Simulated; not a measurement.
# Bi2O2Cl2, r2SCAN: a self-consistent calculation at fixed positions

Program: an electronic-structure code (development build), plane waves with its own PAW datasets. The cell is a known structure type with other elements put in, at an estimated volume. It was generated, and needn't be a real material.

## Input

Lengths are in Å, energies in eV and positions fractional. Keys for the starting density, mixing and convergence are left out.

```yaml
crystal:
  lattice:
    - [3.793498, 0.0, 0.0]
    - [0.0, 3.287698, 0.0]
    - [0.0, 0.0, 7.540335]
  atoms:
    - { symbol: Bi, position: [0.0, 0.5, 0.121] }
    - { symbol: Bi, position: [0.5, 0.0, 0.879] }
    - { symbol: O, position: [0.0, 0.0, 0.97] }
    - { symbol: O, position: [0.5, 0.5, 0.03] }
    - { symbol: Cl, position: [0.0, 0.0, 0.345] }
    - { symbol: Cl, position: [0.5, 0.5, 0.655] }
kpoints:
  mp_grid: { grid: [5, 6, 3], shift: [0.5, 0.5, 0.5] }
magnetization:
  spin_polarized: false
scf:
  occupations: { method: cold, width: 0.0978 }
  lower_state_search: "off"
hamiltonian:
  pseudopotentials: { kind: paw }
  xc: r2scan
basis:
  ecutwfc: 500
```

## Result

- Free energy: -28115.6525 eV per cell, -4685.9421 eV per atom (its zero depends on the PAW datasets)
- Energy extrapolated to zero smearing: -28115.6525 eV per cell
- Valence electrons: 56
- k-points at the start of the run: 18
- Spin: not polarised

Electrons near each atom are the smooth valence density's integral over a sphere (radii in Å: Bi 1.40, O 0.95, Cl 1.28). The spheres may overlap, only waves up to 11 Å⁻¹ are summed, and the values aren't ionic charges.

| Atom | Electrons |
|---|---|
| Bi 1 | 13.84 |
| Bi 2 | 13.84 |
| O 3 | 6.17 |
| O 4 | 6.17 |
| Cl 5 | 6.53 |
| Cl 6 | 6.53 |

Long-wave Fourier components of the smooth valence density, as its integral over the cell times exp(-iG·r), in electrons:

| h k l | d, Å | Re | Im |
|---|---|---|---|
| 0 0 1 | 7.540 | 23.2 | 0.00 |
| 0 0 2 | 3.770 | 6.95 | 0.00 |
| 1 0 1 | 3.389 | 0.00 | -17.4 |
| 1 0 -1 | 3.389 | 0.00 | 17.4 |
| 0 1 1 | 3.014 | 0.00 | 6.73 |
| 0 1 -1 | 3.014 | 0.00 | -6.73 |
| 1 0 2 | 2.674 | 0.00 | -5.41 |
| 1 0 -2 | 2.674 | 0.00 | 5.41 |
| 0 0 3 | 2.513 | 3.45 | 0.00 |
| 1 1 0 | 2.485 | 0.40 | 0.00 |
| 1 -1 0 | 2.485 | 0.40 | 0.00 |
| 0 1 2 | 2.478 | 0.00 | 20.4 |
| 0 1 -2 | 2.478 | 0.00 | -20.4 |
| 1 1 1 | 2.360 | -3.56 | 0.00 |

This state isn't known to be the ground state.
